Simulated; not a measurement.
# As2Sr2Se2Cu2, BLYP: a self-consistent calculation at fixed positions

Program: an electronic-structure code (development build), plane waves with its own PAW datasets. The cell is a known structure type with other elements put in, at an estimated volume. It was generated, and needn't be a real material.

## Input

Lengths are in Å, energies in eV and positions fractional. Keys for the starting density, mixing and convergence are left out.

```yaml
crystal:
  lattice:
    - [4.206405, 0.0, 0.0]
    - [0.0, 4.206405, 0.0]
    - [0.0, 0.0, 9.154082]
  atoms:
    - { symbol: As, position: [0.25, 0.75, 0.5] }
    - { symbol: As, position: [0.75, 0.25, 0.5] }
    - { symbol: Sr, position: [0.25, 0.25, 0.1601] }
    - { symbol: Sr, position: [0.75, 0.75, 0.8399] }
    - { symbol: Se, position: [0.25, 0.25, 0.6708] }
    - { symbol: Se, position: [0.75, 0.75, 0.3292] }
    - { symbol: Cu, position: [0.25, 0.75, 0.0] }
    - { symbol: Cu, position: [0.75, 0.25, 0.0] }
kpoints:
  mp_grid: { grid: [4, 4, 2], shift: [0.5, 0.5, 0.5] }
magnetization:
  spin_polarized: false
scf:
  occupations: { method: fermi_dirac }
  lower_state_search: "off"
hamiltonian:
  pseudopotentials: { kind: paw }
  xc: blyp
basis:
  ecutwfc: 420
```

## Result

- Free energy: -41070.3720 eV per cell, -5133.7965 eV per atom (its zero depends on the PAW datasets)
- Energy extrapolated to zero smearing: -41070.2913 eV per cell
- Valence electrons: 120
- k-points at the start of the run: 3
- Spin: not polarised

Electrons near each atom are the smooth valence density's integral over a sphere (radii in Å: As 1.40, Sr 1.40, Se 1.40, Cu 1.40). The spheres may overlap, only waves up to 11 Å⁻¹ are summed, and the values aren't ionic charges.

| Atom | Electrons |
|---|---|
| As 1 | 14.04 |
| As 2 | 14.04 |
| Sr 3 | 8.37 |
| Sr 4 | 8.37 |
| Se 5 | 15.14 |
| Se 6 | 15.14 |
| Cu 7 | 18.72 |
| Cu 8 | 18.72 |

Long-wave Fourier components of the smooth valence density, as its integral over the cell times exp(-iG·r), in electrons:

| h k l | d, Å | Re | Im |
|---|---|---|---|
| 0 0 1 | 9.154 | 3.49 | 0.00 |
| 0 0 2 | 4.577 | 38.0 | 0.00 |
| 0 1 1 | 3.822 | 11.8 | 0.00 |
| 0 1 -1 | 3.822 | -11.8 | 0.00 |
| 1 0 1 | 3.822 | 11.8 | 0.00 |
| 1 0 -1 | 3.822 | -11.8 | 0.00 |
| 0 1 2 | 3.097 | -27.3 | 0.00 |
| 0 1 -2 | 3.097 | 27.3 | 0.00 |
| 1 0 2 | 3.097 | -27.3 | 0.00 |
| 1 0 -2 | 3.097 | 27.3 | 0.00 |
| 0 0 3 | 3.051 | 21.7 | 0.00 |
| 1 1 0 | 2.974 | 18.2 | 0.00 |
| 1 -1 0 | 2.974 | -18.2 | 0.00 |
| 1 1 1 | 2.829 | 14.5 | 0.00 |

This state isn't known to be the ground state.
